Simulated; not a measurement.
# Cu6N2, r2SCAN with spin-orbit coupling: a self-consistent calculation at fixed positions

Program: an electronic-structure code (development build), plane waves with its own PAW datasets. The cell is a known structure type with other elements put in, at an estimated volume. It was generated, and needn't be a real material.

## Input

Lengths are in Å, energies in eV and positions fractional. Keys for the starting density, mixing and convergence are left out.

```yaml
crystal:
  lattice:
    - [4.759224, 0.0, 0.0]
    - [-2.379612, 4.121612, 0.0]
    - [0.0, 0.0, 4.447244]
  atoms:
    - { symbol: Cu, position: [0.0, 0.3333, 0.25], spin: 1, spin_axis: [0.0, 0.0, 1.0] }
    - { symbol: Cu, position: [0.6667, 0.6667, 0.25], spin: 1, spin_axis: [0.0, 0.0, 1.0] }
    - { symbol: Cu, position: [0.3333, 0.0, 0.25], spin: 1, spin_axis: [0.0, 0.0, 1.0] }
    - { symbol: Cu, position: [0.6667, 0.0, 0.75], spin: 1, spin_axis: [0.0, 0.0, 1.0] }
    - { symbol: Cu, position: [0.3333, 0.3333, 0.75], spin: 1, spin_axis: [0.0, 0.0, 1.0] }
    - { symbol: Cu, position: [0.0, 0.6667, 0.75], spin: 1, spin_axis: [0.0, 0.0, 1.0] }
    - { symbol: "N", position: [0.0, 0.0, 0.0] }
    - { symbol: "N", position: [0.3333, 0.6667, 0.5] }
kpoints:
  mp_grid: { grid: [5, 5, 4], shift: [0.0, 0.0, 0.5] }
magnetization:
  noncollinear: true
  spin_orbit: true
scf:
  occupations: { method: gaussian, width: 0.0112 }
hamiltonian:
  pseudopotentials: { kind: paw_fr }
  xc: r2scan
basis:
  ecutwfc: 500
```

## Result

- Free energy: -40543.6480 eV per cell, -5067.9560 eV per atom (its zero depends on the PAW datasets)
- Energy extrapolated to zero smearing: -40543.6480 eV per cell
- Valence electrons: 124
- k-points at the start of the run: 60
- Spin: spinor wavefunctions, with every site's spin moment under 0.01 μB

Electrons near each atom are the smooth valence density's integral over a sphere (radii in Å: Cu 1.40, N 1.02). The spheres may overlap, only waves up to 11 Å⁻¹ are summed, and the values aren't ionic charges.

| Atom | Electrons |
|---|---|
| Cu 1 | 19.01 |
| Cu 2 | 19.01 |
| Cu 3 | 19.01 |
| Cu 4 | 19.01 |
| Cu 5 | 19.01 |
| Cu 6 | 19.01 |
| N 7 | 5.02 |
| N 8 | 5.02 |

Long-wave Fourier components of the smooth valence density, as the integral over the cell of the density times exp(-iG·r), in electrons:

| h k l | d, Å | Re | Im |
|---|---|---|---|
| 0 1 0 | 4.122 | 2.02 | 3.48 |
| 1 0 0 | 4.122 | 2.02 | -3.48 |
| 1 -1 0 | 4.122 | 2.02 | 3.47 |
| 0 1 1 | 3.023 | 5.09 | -2.94 |
| 0 1 -1 | 3.023 | 5.09 | -2.94 |
| 1 0 1 | 3.023 | 5.09 | 2.94 |
| 1 0 -1 | 3.023 | 5.09 | 2.94 |
| 1 -1 1 | 3.023 | 5.09 | -2.94 |
| 1 -1 -1 | 3.023 | 5.09 | -2.94 |
| 1 1 0 | 2.380 | -33.2 | 0.00 |
| 1 -2 0 | 2.380 | -33.2 | 0.00 |
| 2 -1 0 | 2.380 | -33.2 | 0.00 |
| 0 0 2 | 2.224 | -69.1 | 0.00 |
| 1 1 1 | 2.098 | -61.4 | 0.00 |

This state isn't known to be the ground state.
